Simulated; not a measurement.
# Pr2Ni2IrC, r2SCAN: a self-consistent calculation at fixed positions

Program: an electronic-structure code (development build), plane waves with its own PAW datasets. The cell is a known structure type with other elements put in, at an estimated volume. It was generated, and needn't be a real material.

## Input

Lengths are in Å, energies in eV and positions fractional. Keys for the starting density, mixing and convergence are left out.

```yaml
crystal:
  lattice:
    - [-1.97093, 3.006743, 4.426184]
    - [3.941859, 0.0, 0.0]
    - [1.97093, 3.006743, -4.426184]
  atoms:
    - { symbol: Pr, position: [0.30991, 0.80991, 0.69009] }
    - { symbol: Pr, position: [0.69009, 0.19009, 0.30991] }
    - { symbol: Ni, position: [0.7956, 0.5, 0.7956] }
    - { symbol: Ni, position: [0.2044, 0.5, 0.2044] }
    - { symbol: Ir, position: [0.0, 0.0, 0.0] }
    - { symbol: C, position: [0.5, 0.5, 0.5] }
kpoints:
  mp_grid: { grid: [4, 5, 4], shift: [0.0, 0.5, 0.0] }
magnetization:
  spin_polarized: false
scf:
  occupations: { method: fermi_dirac }
  lower_state_search: standard
hamiltonian:
  pseudopotentials: { kind: paw }
  xc: r2scan
basis:
  ecutwfc: 500
```

## Result

- Free energy: -37787.5368 eV per cell, -6297.9228 eV per atom (its zero depends on the PAW datasets)
- Energy extrapolated to zero smearing: -37787.2099 eV per cell
- Valence electrons: 83
- k-points at the start of the run: 27
- Spin: not polarised

Electrons near each atom are the smooth valence density's integral over a sphere (radii in Å: Pr 1.40, Ni 1.38, Ir 1.40, C 1.06). The spheres may overlap, only waves up to 11 Å⁻¹ are summed, and the values aren't ionic charges.

| Atom | Electrons |
|---|---|
| Pr 1 | 10.45 |
| Pr 2 | 10.45 |
| Ni 3 | 18.52 |
| Ni 4 | 18.52 |
| Ir 5 | 16.18 |
| C 6 | 4.05 |

Long-wave Fourier components of the smooth valence density, as its integral over the cell times exp(-iG·r), in electrons:

| h k l | d, Å | Re | Im |
|---|---|---|---|
| 0 0 1 | 4.974 | 12.9 | 0.00 |
| 1 0 0 | 4.974 | 12.9 | 0.00 |
| 1 0 -1 | 4.426 | 35.6 | 0.00 |
| 0 1 0 | 3.601 | -15.4 | 0.00 |
| 1 -1 -1 | 3.601 | -15.4 | 0.00 |
| 0 1 1 | 3.297 | -7.13 | 0.00 |
| 1 -1 0 | 3.297 | -7.13 | 0.00 |
| 1 0 1 | 3.007 | 0.71 | 0.00 |
| 1 0 -2 | 2.649 | 22.0 | 0.00 |
| 2 0 -1 | 2.649 | 22.0 | 0.00 |
| 0 1 -1 | 2.644 | 10.2 | 0.00 |
| 1 1 0 | 2.644 | 10.2 | 0.00 |
| 1 -1 -2 | 2.644 | 10.2 | 0.00 |
| 2 -1 -1 | 2.644 | 10.2 | 0.00 |

This state isn't known to be the ground state.
